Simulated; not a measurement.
# Ti2Te2, r2SCAN: a self-consistent calculation at fixed positions

Program: an electronic-structure code (development build), plane waves with its own PAW datasets. The cell is a known structure type with other elements put in, at an estimated volume. It was generated, and needn't be a real material.

## Input

Lengths are in Å, energies in eV and positions fractional. Keys for the starting density, mixing and convergence are left out.

```yaml
crystal:
  lattice:
    - [5.97980557, 2.98990279, 2.98990279]
    - [2.98990279, 5.97980557, 2.98990279]
    - [2.98990279, 2.98990279, 5.97980557]
  atoms:
    - { symbol: Ti, position: [0.0, 0.0, 0.0], spin: 2.0 }
    - { symbol: Ti, position: [0.5, 0.5, 0.5], spin: -2.0 }
    - { symbol: Te, position: [0.25, 0.25, 0.25] }
    - { symbol: Te, position: [0.75, 0.75, 0.75] }
kpoints:
  mp_grid: { grid: [5, 5, 5], shift: [0.5, 0.5, 0.5] }
magnetization:
  spin_polarized: true
scf:
  occupations: { method: fermi_dirac, width: 0.0444 }
hamiltonian:
  pseudopotentials: { kind: paw }
  xc: r2scan
basis:
  ecutwfc: 500
```

## Result

- Free energy: -19000.7927 eV per cell, -4750.1982 eV per atom (its zero depends on the PAW datasets)
- Energy extrapolated to zero smearing: -19000.7923 eV per cell
- Valence electrons: 56
- k-points at the start of the run: 63 (the crystal's symmetry wasn't imposed)
- Spin: collinear
- Total spin moment of the cell: about 0.0 μB

Electrons near each atom are the smooth valence density's integral over a sphere (radii in Å: Ti 1.40, Te 1.40). The spheres may overlap, only waves up to 11 Å⁻¹ are summed, and the values aren't ionic charges. The spin moments are the program's own, from other spheres that don't overlap.

| Atom | Electrons | Spin moment, μB |
|---|---|---|
| Ti 1 | 10.56 | 1.65 |
| Ti 2 | 10.56 | -1.65 |
| Te 3 | 14.25 | 0.00 |
| Te 4 | 14.25 | 0.00 |

Long-wave Fourier components of the smooth valence density, as its integral over the cell times exp(-iG·r), in electrons:

| h k l | d, Å | Re | Im |
|---|---|---|---|
| 2 2 2 | 3.452 | -5.04 | 0.00 |
| 1 0 1 | 3.452 | -5.05 | 0.00 |
| 1 1 0 | 3.452 | -4.99 | 0.00 |
| 0 1 1 | 3.452 | -5.05 | 0.00 |
| 1 1 2 | 2.990 | 33.2 | 0.00 |
| 2 1 1 | 2.990 | 33.3 | 0.00 |
| 1 2 1 | 2.990 | 33.3 | 0.00 |
| 3 2 3 | 2.114 | 23.2 | 0.00 |
| 3 3 2 | 2.114 | 23.5 | 0.00 |
| 2 3 3 | 2.114 | 23.2 | 0.00 |
| 1 0 -1 | 2.114 | 23.5 | 0.00 |
| 0 1 -1 | 2.114 | 23.5 | 0.00 |
| 1 -1 0 | 2.114 | 23.2 | 0.00 |
| 4 3 3 | 1.803 | -1.58 | 0.00 |

This state isn't known to be the ground state.
